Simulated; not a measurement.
# Cd2C4N4, r2SCAN: a self-consistent calculation at fixed positions

Program: an electronic-structure code (development build), plane waves with its own PAW datasets. The cell is strained, with displaced atoms. It was generated, and needn't be a real material.

## Input

Lengths are in Å, energies in eV and positions fractional. Keys for the starting density, mixing and convergence are left out.

```yaml
crystal:
  lattice:
    - [6.171796, -0.134765, -0.044677]
    - [-0.134765, 6.525546, 0.082225]
    - [-0.044677, 0.082225, 6.776122]
  atoms:
    - { symbol: Cd, position: [0.495461, 0.514691, 0.478848] }
    - { symbol: C, position: [0.188347, 0.169934, 0.188222] }
    - { symbol: C, position: [0.206, 0.831672, 0.808769] }
    - { symbol: C, position: [0.822451, 0.808426, 0.197063] }
    - { symbol: C, position: [0.803532, 0.163363, 0.792933] }
    - { symbol: Cd, position: [0.014043, 0.995087, 0.999866] }
    - { symbol: "N", position: [0.276059, 0.301674, 0.287609] }
    - { symbol: "N", position: [0.318889, 0.696121, 0.7064] }
    - { symbol: "N", position: [0.721743, 0.703158, 0.302466] }
    - { symbol: "N", position: [0.705281, 0.290558, 0.705429] }
kpoints:
  mp_grid: { grid: [3, 3, 3], shift: [0.0, 0.0, 0.0] }
magnetization:
  spin_polarized: false
scf:
  occupations: { method: cold, width: 0.0146 }
  lower_state_search: "off"
hamiltonian:
  pseudopotentials: { kind: paw }
  xc: r2scan
basis:
  ecutwfc: 500
```

## Result

- Free energy: -19076.2618 eV per cell, -1907.6262 eV per atom (its zero depends on the PAW datasets)
- Energy extrapolated to zero smearing: -19076.2618 eV per cell
- Valence electrons: 76
- k-points at the start of the run: 14
- Spin: not polarised

Electrons near each atom are the smooth valence density's integral over a sphere (radii in Å: Cd 1.40, C 1.06, N 1.02). The spheres may overlap, only waves up to 11 Å⁻¹ are summed, and the values aren't ionic charges.

| Atom | Electrons |
|---|---|
| Cd 1 | 18.53 |
| C 2 | 4.45 |
| C 3 | 3.89 |
| C 4 | 4.63 |
| C 5 | 4.44 |
| Cd 6 | 19.20 |
| N 7 | 5.19 |
| N 8 | 4.88 |
| N 9 | 5.38 |
| N 10 | 5.22 |

Long-wave Fourier components of the smooth valence density, as the integral over the cell of the density times exp(-iG·r), in electrons:

| h k l | d, Å | Re | Im |
|---|---|---|---|
| 0 0 1 | 6.774 | -0.12 | -2.17 |
| 0 1 0 | 6.520 | 1.18 | 2.34 |
| 1 0 0 | 6.167 | 0.25 | -1.94 |
| 0 1 1 | 4.755 | 36.9 | 1.68 |
| 0 1 -1 | 4.641 | 35.5 | -3.93 |
| 1 0 -1 | 4.590 | 35.8 | -2.01 |
| 1 -1 0 | 4.578 | 36.3 | 0.57 |
| 1 0 1 | 4.531 | 34.6 | -1.82 |
| 1 1 0 | 4.389 | 35.1 | -2.39 |
| 1 -1 -1 | 3.841 | 1.69 | 20.1 |
| 1 -1 1 | 3.747 | -0.47 | -28.0 |
| 1 1 1 | 3.695 | 0.69 | 20.5 |
| 1 1 -1 | 3.671 | 0.29 | -20.2 |
| 0 0 2 | 3.387 | 8.28 | 3.52 |

This state isn't known to be the ground state.
